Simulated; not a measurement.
# Li4Ca2, a composed functional: a self-consistent calculation at fixed positions

Program: an electronic-structure code (development build), plane waves with its own PAW datasets. The cell matches entry 1536964 of the Crystallography Open Database, at 0.999 times its volume per atom.

## Input

Lengths are in Å, energies in eV and positions fractional. Keys for the starting density, mixing and convergence are left out.

```yaml
crystal:
  lattice:
    - [0.0, 4.42576, 4.42576]
    - [4.42576, 0.0, 4.42576]
    - [4.42576, 4.42576, 0.0]
  atoms:
    - { symbol: Li, position: [0.625, 0.625, 0.625] }
    - { symbol: Li, position: [0.125, 0.625, 0.625] }
    - { symbol: Li, position: [0.625, 0.625, 0.125] }
    - { symbol: Li, position: [0.625, 0.125, 0.625] }
    - { symbol: Ca, position: [0.0, 0.0, 0.0] }
    - { symbol: Ca, position: [0.25, 0.25, 0.25] }
kpoints:
  mp_grid: { grid: [2, 2, 2], shift: [0, 0, 0] }
magnetization:
  spin_polarized: false
scf:
  occupations: { method: fermi_dirac, width: 0.0141 }
hamiltonian:
  pseudopotentials: { kind: paw }
  xc:
    exchange: pbe
    correlation: pbe
    exx: { coeff: 0.443, omega: 0.138 }
basis:
  ecutwfc: 420
```

## Result

The hybrid ran on the mesh above. Its free energy and density were then corrected to a 4×4×4 mesh, by adding the change that a PBE run showed between the two meshes.

- Free energy: -4455.4300 eV per cell, -742.5717 eV per atom (its zero depends on the PAW datasets)
- Valence electrons: 32
- k-points at the start of the run: 3
- Spin: not polarised

Electrons near each atom are the smooth valence density's integral over a sphere (radii in Å: Li 1.40, Ca 1.40). The spheres may overlap, only waves up to 11 Å⁻¹ are summed, and the values aren't ionic charges.

| Atom | Electrons |
|---|---|
| Li 1 | 2.47 |
| Li 2 | 2.47 |
| Li 3 | 2.47 |
| Li 4 | 2.47 |
| Ca 5 | 8.25 |
| Ca 6 | 8.25 |

Long-wave Fourier components of the smooth valence density, as its integral over the cell times exp(-iG·r), in electrons:

| h k l | d, Å | Re | Im |
|---|---|---|---|
| 0 0 1 | 5.110 | 4.27 | -4.27 |
| 0 1 0 | 5.110 | 4.27 | -4.27 |
| 1 0 0 | 5.110 | 4.27 | -4.27 |
| 1 1 1 | 5.110 | 4.27 | 4.27 |
| 0 1 -1 | 3.130 | 11.3 | 0.00 |
| 1 0 -1 | 3.130 | 11.3 | 0.00 |
| 1 1 2 | 3.130 | 11.3 | 0.00 |
| 1 2 1 | 3.130 | 11.3 | 0.00 |
| 1 -1 0 | 3.130 | 11.3 | 0.00 |
| 2 1 1 | 3.130 | 11.3 | 0.00 |
| 0 1 2 | 2.669 | 7.42 | 7.42 |
| 0 2 1 | 2.669 | 7.42 | 7.42 |
| 1 0 2 | 2.669 | 7.42 | 7.42 |
| 1 1 -1 | 2.669 | 7.42 | -7.42 |

This state isn't known to be the ground state.
